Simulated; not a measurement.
# Ag2F8Au2, PBEsol: a self-consistent calculation at fixed positions

Program: an electronic-structure code (development build), plane waves with its own PAW datasets. The cell is strained, with displaced atoms. It was generated, and needn't be a real material.

## Input

Lengths are in Å, energies in eV and positions fractional. Keys for the starting density, mixing and convergence are left out.

```yaml
crystal:
  lattice:
    - [-0.023452, 5.519314, -0.012087]
    - [5.690302, -0.023452, -0.16389]
    - [2.986485, 2.759219, -5.403284]
  atoms:
    - { symbol: Ag, position: [0.251078, 0.23195, 0.527806] }
    - { symbol: Ag, position: [0.760482, 0.735853, 0.504065] }
    - { symbol: F, position: [0.524571, 0.010672, 0.278446] }
    - { symbol: F, position: [0.030983, 0.215478, 0.23839] }
    - { symbol: F, position: [0.220157, 0.712537, 0.2228] }
    - { symbol: F, position: [0.679649, 0.537325, 0.248361] }
    - { symbol: F, position: [0.929029, 0.801094, 0.759932] }
    - { symbol: F, position: [0.428609, 0.950576, 0.76908] }
    - { symbol: F, position: [0.286816, 0.442602, 0.738403] }
    - { symbol: F, position: [0.784594, 0.310606, 0.759201] }
    - { symbol: Au, position: [0.491574, 0.008582, 0.989335] }
    - { symbol: Au, position: [0.020889, 0.503224, 0.968048] }
kpoints:
  mp_grid: { grid: [4, 4, 4], shift: [0.0, 0.0, 0.5] }
magnetization:
  spin_polarized: false
scf:
  occupations: { method: fermi_dirac, width: 0.0184 }
  lower_state_search: "off"
hamiltonian:
  pseudopotentials: { kind: paw }
  xc: pbesol
basis:
  ecutwfc: 420
```

## Result

- Free energy: -47450.5146 eV per cell, -3954.2096 eV per atom (its zero depends on the PAW datasets)
- Energy extrapolated to zero smearing: -47450.5146 eV per cell
- Valence electrons: 132
- k-points at the start of the run: 32
- Spin: not polarised

Electrons near each atom are the smooth valence density's integral over a sphere (radii in Å: Ag 1.40, F 0.96, Au 1.40). The spheres may overlap, only waves up to 11 Å⁻¹ are summed, and the values aren't ionic charges.

| Atom | Electrons |
|---|---|
| Ag 1 | 17.84 |
| Ag 2 | 17.81 |
| F 3 | 6.64 |
| F 4 | 6.75 |
| F 5 | 6.80 |
| F 6 | 6.61 |
| F 7 | 6.73 |
| F 8 | 6.77 |
| F 9 | 6.76 |
| F 10 | 6.76 |
| Au 11 | 18.85 |
| Au 12 | 18.59 |

Long-wave Fourier components of the smooth valence density, as the integral over the cell of the density times exp(-iG·r), in electrons:

| h k l | d, Å | Re | Im |
|---|---|---|---|
| 0 0 1 | 5.309 | 0.31 | 7.47 |
| 0 1 1 | 5.135 | 3.21 | -1.70 |
| 1 0 1 | 4.906 | 2.44 | -0.06 |
| 0 1 0 | 4.895 | 0.15 | 0.39 |
| 1 0 0 | 4.888 | -0.86 | -3.53 |
| 1 -1 0 | 3.976 | -8.67 | -3.54 |
| 1 1 1 | 3.942 | -9.11 | -5.59 |
| 1 -1 -1 | 3.240 | -53.7 | 2.58 |
| 1 1 2 | 3.233 | -49.6 | -1.55 |
| 1 -1 1 | 3.128 | -47.1 | 3.80 |
| 1 1 0 | 3.102 | -49.3 | -3.32 |
| 0 1 2 | 3.085 | -1.73 | 0.69 |
| 1 0 2 | 2.986 | -5.28 | -1.25 |
| 1 0 -1 | 2.973 | -1.29 | -5.55 |

This state isn't known to be the ground state.
